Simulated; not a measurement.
# Si2Cl2Ba, r2SCAN: a self-consistent calculation at fixed positions

Program: an electronic-structure code (development build), plane waves with its own PAW datasets. The cell is a known structure type with other elements put in, then strained and with its atoms displaced. It was generated, and needn't be a real material.

## Input

Lengths are in Å, energies in eV and positions fractional. Keys for the starting density, mixing and convergence are left out.

```yaml
crystal:
  lattice:
    - [0.003797, 4.613275, -0.004761]
    - [4.600802, 0.003797, 0.002927]
    - [2.298884, 2.314092, -5.372881]
  atoms:
    - { symbol: Si, position: [0.407328, 0.42939, 0.183692] }
    - { symbol: Si, position: [0.615684, 0.603174, 0.776246] }
    - { symbol: Cl, position: [0.759707, 0.238693, 0.497778] }
    - { symbol: Cl, position: [0.331801, 0.785744, 0.448739] }
    - { symbol: Ba, position: [0.043289, 0.995733, 0.944457] }
kpoints:
  mp_grid: { grid: [4, 4, 4], shift: [0.5, 0.5, 0.0] }
magnetization:
  spin_polarized: false
scf:
  occupations: { method: fermi_dirac }
  lower_state_search: "off"
hamiltonian:
  pseudopotentials: { kind: paw }
  xc: r2scan
basis:
  ecutwfc: 500
```

## Result

- Free energy: -9411.3822 eV per cell, -1882.2764 eV per atom (its zero depends on the PAW datasets)
- Energy extrapolated to zero smearing: -9411.3515 eV per cell
- Valence electrons: 32
- k-points at the start of the run: 32
- Spin: not polarised

Electrons near each atom are the smooth valence density's integral over a sphere (radii in Å: Si 1.40, Cl 1.28, Ba 1.40). The spheres may overlap, only waves up to 11 Å⁻¹ are summed, and the values aren't ionic charges.

| Atom | Electrons |
|---|---|
| Si 1 | 3.15 |
| Si 2 | 3.19 |
| Cl 3 | 6.23 |
| Cl 4 | 6.23 |
| Ba 5 | 7.37 |

Long-wave Fourier components of the smooth valence density, as its integral over the cell times exp(-iG·r), in electrons:

| h k l | d, Å | Re | Im |
|---|---|---|---|
| 0 0 1 | 5.372 | -2.89 | 0.71 |
| 1 0 1 | 4.242 | 2.72 | 0.16 |
| 1 0 0 | 4.236 | -0.23 | -0.58 |
| 0 1 0 | 4.231 | 3.32 | 0.41 |
| 0 1 1 | 4.227 | 1.96 | 1.94 |
| 1 1 1 | 3.260 | -1.11 | 1.75 |
| 1 -1 0 | 3.255 | -1.39 | 0.57 |
| 1 0 2 | 2.832 | 3.63 | 1.27 |
| 0 1 -1 | 2.828 | 1.20 | -0.51 |
| 1 0 -1 | 2.826 | 4.91 | -2.94 |
| 0 1 2 | 2.824 | 1.71 | 1.83 |
| 1 1 2 | 2.788 | 9.39 | 1.15 |
| 1 -1 1 | 2.787 | 9.93 | 0.03 |
| 1 1 0 | 2.787 | 8.98 | -2.92 |

This state isn't known to be the ground state.
